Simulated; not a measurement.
# Mn2O2, PBE +U: a self-consistent calculation at fixed positions

Program: an electronic-structure code (development build), plane waves with its own PAW datasets. The cell is a known structure type with other elements put in, at an estimated volume. It was generated, and needn't be a real material.

## Input

Lengths are in Å, energies in eV and positions fractional. Keys for the starting density, mixing and convergence are left out.

```yaml
crystal:
  lattice:
    - [4.47875228, 2.23937614, 2.23937614]
    - [2.23937614, 4.47875228, 2.23937614]
    - [2.23937614, 2.23937614, 4.47875228]
  atoms:
    - { symbol: Mn, position: [0.0, 0.0, 0.0], spin: 5.0 }
    - { symbol: Mn, position: [0.5, 0.5, 0.5], spin: -5.0 }
    - { symbol: O, position: [0.25, 0.25, 0.25] }
    - { symbol: O, position: [0.75, 0.75, 0.75] }
kpoints:
  mp_grid: { grid: [7, 7, 7], shift: [0.0, 0.0, 0.0] }
magnetization:
  spin_polarized: true
scf:
  occupations: { method: fermi_dirac }
hamiltonian:
  pseudopotentials: { kind: paw }
  xc: pbe
  hubbard:
    projectors: all-electron-ortho-atomic
    sites: [{ species: Mn, l: d, u_eff: 3.0 }]
basis:
  ecutwfc: 420
```

## Result

- Free energy: -8931.5175 eV per cell, -2232.8794 eV per atom (its zero depends on the PAW datasets)
- Energy extrapolated to zero smearing: -8931.5175 eV per cell
- Valence electrons: 42
- k-points at the start of the run: 44
- Spin: collinear
- Total spin moment of the cell: about 0.0 μB

Electrons near each atom are the smooth valence density's integral over a sphere (radii in Å: Mn 1.40, O 0.95). The spheres may overlap, only waves up to 11 Å⁻¹ are summed, and the values aren't ionic charges. The spin moments are the program's own, from other spheres that don't overlap.

| Atom | Electrons | Spin moment, μB |
|---|---|---|
| Mn 1 | 14.11 | 4.23 |
| Mn 2 | 14.11 | -4.23 |
| O 3 | 5.67 | 0.00 |
| O 4 | 5.67 | 0.00 |

Long-wave Fourier components of the smooth valence density, as its integral over the cell times exp(-iG·r), in electrons:

| h k l | d, Å | Re | Im |
|---|---|---|---|
| 1 0 1 | 2.586 | 10.7 | 0.00 |
| 0 1 1 | 2.586 | 10.7 | 0.00 |
| 1 1 0 | 2.586 | 10.7 | 0.00 |
| 2 2 2 | 2.586 | 10.7 | 0.00 |
| 1 1 2 | 2.239 | 23.9 | 0.00 |
| 1 2 1 | 2.239 | 23.9 | 0.00 |
| 2 1 1 | 2.239 | 23.9 | 0.00 |
| 0 1 -1 | 1.583 | 15.5 | 0.00 |
| 1 0 -1 | 1.583 | 15.5 | 0.00 |
| 1 -1 0 | 1.583 | 15.5 | 0.00 |
| 2 3 3 | 1.583 | 15.5 | 0.00 |
| 3 2 3 | 1.583 | 15.5 | 0.00 |
| 3 3 2 | 1.583 | 15.5 | 0.00 |
| 0 0 2 | 1.350 | 6.18 | 0.00 |

This state isn't known to be the ground state.
